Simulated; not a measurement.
# Nd3Pd3Cd3, a composed functional: a self-consistent calculation at fixed positions

Program: an electronic-structure code (development build), plane waves with its own PAW datasets. The cell is a known structure type with other elements put in, then strained and with its atoms displaced. It was generated, and needn't be a real material.

## Input

Lengths are in Å, energies in eV and positions fractional. Keys for the starting density, mixing and convergence are left out.

```yaml
crystal:
  lattice:
    - [3.830396, 6.737541, -0.044041]
    - [-3.974635, 6.820818, 0.181586]
    - [-0.112799, 0.039701, 3.802223]
  atoms:
    - { symbol: Nd, position: [0.618956, 0.393024, 0.486814] }
    - { symbol: Nd, position: [0.392412, 0.00523, 0.499886] }
    - { symbol: Nd, position: [0.998488, 0.614371, 0.486884] }
    - { symbol: Pd, position: [0.001335, 0.994474, 0.513826] }
    - { symbol: Pd, position: [0.332559, 0.345413, 0.987601] }
    - { symbol: Pd, position: [0.675744, 0.670987, 0.989814] }
    - { symbol: Cd, position: [0.255608, 0.746526, 0.998266] }
    - { symbol: Cd, position: [0.745293, 0.992031, 0.982206] }
    - { symbol: Cd, position: [0.00392, 0.25284, 0.996709] }
kpoints:
  mp_grid: { grid: [3, 3, 5], shift: [0.0, 0.5, 0.5] }
magnetization:
  spin_polarized: false
scf:
  occupations: { method: gaussian, width: 0.0175 }
  lower_state_search: "off"
hamiltonian:
  pseudopotentials: { kind: paw }
  xc:
    exchange: { pbe: { weight: 1.0, kappa: 1.263, mu: 0.2321 } }
    correlation: pbe
basis:
  ecutwfc: 420
```

## Result

- Free energy: -67836.2126 eV per cell, -7537.3570 eV per atom (its zero depends on the PAW datasets)
- Energy extrapolated to zero smearing: -67836.2058 eV per cell
- Valence electrons: 156
- k-points at the start of the run: 23
- Spin: not polarised

Electrons near each atom are the smooth valence density's integral over a sphere (radii in Å: Nd 1.40, Pd 1.40, Cd 1.40). The spheres may overlap, only waves up to 11 Å⁻¹ are summed, and the values aren't ionic charges.

| Atom | Electrons |
|---|---|
| Nd 1 | 11.53 |
| Nd 2 | 11.53 |
| Nd 3 | 11.56 |
| Pd 4 | 17.40 |
| Pd 5 | 17.28 |
| Pd 6 | 17.32 |
| Cd 7 | 18.89 |
| Cd 8 | 18.89 |
| Cd 9 | 18.86 |

Long-wave Fourier components of the smooth valence density, as its integral over the cell times exp(-iG·r), in electrons:

| h k l | d, Å | Re | Im |
|---|---|---|---|
| 0 1 0 | 6.817 | 10.6 | 2.41 |
| 1 1 0 | 6.777 | 9.32 | 1.16 |
| 1 0 0 | 6.698 | 12.0 | 0.57 |
| 1 2 0 | 3.944 | 10.6 | 11.0 |
| 1 -1 0 | 3.897 | 14.6 | 12.4 |
| 2 1 0 | 3.875 | 13.7 | -15.4 |
| 0 0 1 | 3.797 | 34.6 | 3.94 |
| 0 2 0 | 3.408 | -3.25 | 2.81 |
| 0 1 1 | 3.406 | -8.02 | 3.68 |
| 2 2 0 | 3.389 | -3.19 | -0.22 |
| 1 0 -1 | 3.362 | -6.41 | -0.82 |
| 2 0 0 | 3.349 | -6.12 | -0.03 |
| 1 1 1 | 3.341 | -9.72 | 0.59 |
| 1 1 -1 | 3.285 | -7.23 | 0.44 |

A later search on this cell and these settings reached a state 1.3 meV per atom lower, so the state above isn't the ground state.
